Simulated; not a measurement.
# O5H6Gd2, a composed functional: a self-consistent calculation at fixed positions

Program: an electronic-structure code (development build), plane waves with its own PAW datasets. The cell is a crystal's, with a point defect. It was generated, and needn't be a real material.

## Input

Lengths are in Å, energies in eV and positions fractional. Keys for the starting density, mixing and convergence are left out.

```yaml
crystal:
  lattice:
    - [3.122933, 5.512142, -0.036564]
    - [-3.100024, 5.498915, 0.002342]
    - [-0.02232, -0.011335, 3.700686]
  atoms:
    - { symbol: O, position: [0.399625, 0.913389, 0.247411] }
    - { symbol: O, position: [0.085749, 0.306086, 0.750509] }
    - { symbol: O, position: [0.698184, 0.389025, 0.240533] }
    - { symbol: O, position: [0.605737, 0.078663, 0.746478] }
    - { symbol: O, position: [0.315806, 0.59503, 0.761398] }
    - { symbol: H, position: [0.266278, 0.86912, 0.253328] }
    - { symbol: H, position: [0.128628, 0.132654, 0.764348] }
    - { symbol: H, position: [0.866594, 0.262524, 0.255367] }
    - { symbol: H, position: [0.742956, 0.127003, 0.750622] }
    - { symbol: H, position: [0.87482, 0.863591, 0.246329] }
    - { symbol: H, position: [0.13549, 0.737372, 0.758908] }
    - { symbol: Gd, position: [0.331843, 0.327045, 0.249333] }
    - { symbol: Gd, position: [0.661043, 0.66847, 0.760689] }
kpoints:
  mp_grid: { grid: [4, 4, 5], shift: [0.0, 0.0, 0.5] }
magnetization:
  spin_polarized: false
scf:
  occupations: { method: fermi_dirac }
  lower_state_search: "off"
hamiltonian:
  pseudopotentials: { kind: paw }
  xc: { exchange: rpw86, correlation: vwn5 }
basis:
  ecutwfc: 420
```

## Result

- Free energy: -21942.0163 eV per cell, -1687.8474 eV per atom (its zero depends on the PAW datasets)
- Energy extrapolated to zero smearing: -21941.7431 eV per cell
- Valence electrons: 72
- k-points at the start of the run: 42
- Spin: not polarised

Electrons near each atom are the smooth valence density's integral over a sphere (radii in Å: O 0.95, H 0.66, Gd 1.40). The spheres may overlap, only waves up to 11 Å⁻¹ are summed, and the values aren't ionic charges.

| Atom | Electrons |
|---|---|
| O 1 | 5.85 |
| O 2 | 5.87 |
| O 3 | 5.90 |
| O 4 | 5.79 |
| O 5 | 5.83 |
| H 6 | 0.95 |
| H 7 | 1.03 |
| H 8 | 1.12 |
| H 9 | 0.86 |
| H 10 | 0.60 |
| H 11 | 0.93 |
| Gd 12 | 15.70 |
| Gd 13 | 15.70 |

Long-wave Fourier components of the smooth valence density, as its integral over the cell times exp(-iG·r), in electrons:

| h k l | d, Å | Re | Im |
|---|---|---|---|
| 1 1 0 | 5.505 | -12.3 | -3.84 |
| 1 0 0 | 5.427 | -21.1 | -2.72 |
| 0 1 0 | 5.408 | -13.1 | -5.50 |
| 0 0 1 | 3.700 | 1.64 | 4.74 |
| 2 1 0 | 3.167 | 15.9 | 0.85 |
| 1 2 0 | 3.156 | 11.1 | 5.31 |
| 1 -1 0 | 3.111 | 10.3 | 5.39 |
| 1 1 -1 | 3.080 | -7.53 | 2.33 |
| 1 0 -1 | 3.077 | 11.7 | -2.74 |
| 0 1 1 | 3.065 | -15.5 | -1.51 |
| 1 1 1 | 3.062 | 7.74 | -3.76 |
| 0 1 -1 | 3.043 | 13.7 | 2.86 |
| 1 0 1 | 3.038 | -12.7 | 3.44 |
| 2 2 0 | 2.753 | -12.0 | 3.52 |

This state isn't known to be the ground state.
